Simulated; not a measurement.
# Hg4Pd2, a composed functional: a self-consistent calculation at fixed positions

Program: an electronic-structure code (development build), plane waves with its own PAW datasets. The cell is a known structure type with other elements put in, at an estimated volume. It was generated, and needn't be a real material.

## Input

Lengths are in Å, energies in eV and positions fractional. Keys for the starting density, mixing and convergence are left out.

```yaml
crystal:
  lattice:
    - [5.78421211, 0.0, 0.0]
    - [0.0, 6.50919512, 0.0]
    - [0.0, 0.0, 3.12691786]
  atoms:
    - { symbol: Hg, position: [0.18, 0.36, 0.0] }
    - { symbol: Hg, position: [0.82, 0.64, 0.0] }
    - { symbol: Hg, position: [0.68, 0.14, 0.5] }
    - { symbol: Hg, position: [0.32, 0.86, 0.5] }
    - { symbol: Pd, position: [0.0, 0.0, 0.0] }
    - { symbol: Pd, position: [0.5, 0.5, 0.5] }
kpoints:
  mp_grid: { grid: [3, 3, 6], shift: [0.0, 0.0, 0.0] }
magnetization:
  spin_polarized: false
scf:
  occupations: { method: tetrahedron }
  lower_state_search: "off"
hamiltonian:
  pseudopotentials: { kind: paw }
  xc:
    exchange: { pbe: { weight: 1.0, kappa: 1.146, mu: 0.1789 } }
    correlation: { pbe: { weight: 1.0, beta: 0.0459 } }
basis:
  ecutwfc: 420
```

## Result

- Free energy: -68980.1164 eV per cell, -11496.6861 eV per atom (its zero depends on the PAW datasets)
- Valence electrons: 116
- k-points at the start of the run: 16
- Spin: not polarised

Electrons near each atom are the smooth valence density's integral over a sphere (radii in Å: Hg 1.40, Pd 1.40). The spheres may overlap, only waves up to 11 Å⁻¹ are summed, and the values aren't ionic charges.

| Atom | Electrons |
|---|---|
| Hg 1 | 18.75 |
| Hg 2 | 18.75 |
| Hg 3 | 18.75 |
| Hg 4 | 18.75 |
| Pd 5 | 17.59 |
| Pd 6 | 17.59 |

Long-wave Fourier components of the smooth valence density, as its integral over the cell times exp(-iG·r), in electrons:

| h k l | d, Å | Re | Im |
|---|---|---|---|
| 1 1 0 | 4.324 | 11.9 | 0.00 |
| 1 -1 0 | 4.324 | 11.9 | 0.00 |
| 0 2 0 | 3.255 | 14.8 | 0.00 |
| 2 0 0 | 2.892 | -8.22 | 0.00 |
| 1 2 0 | 2.836 | 42.2 | 0.00 |
| 1 -2 0 | 2.836 | -42.2 | 0.00 |
| 0 1 1 | 2.819 | -8.01 | 0.00 |
| 0 1 -1 | 2.819 | -8.01 | 0.00 |
| 1 0 1 | 2.751 | 41.3 | 0.00 |
| 1 0 -1 | 2.751 | 41.3 | 0.00 |
| 2 1 0 | 2.643 | -26.4 | 0.00 |
| 2 -1 0 | 2.643 | 26.4 | 0.00 |
| 1 1 1 | 2.534 | -29.6 | 0.00 |
| 1 1 -1 | 2.534 | -29.6 | 0.00 |

This state isn't known to be the ground state.
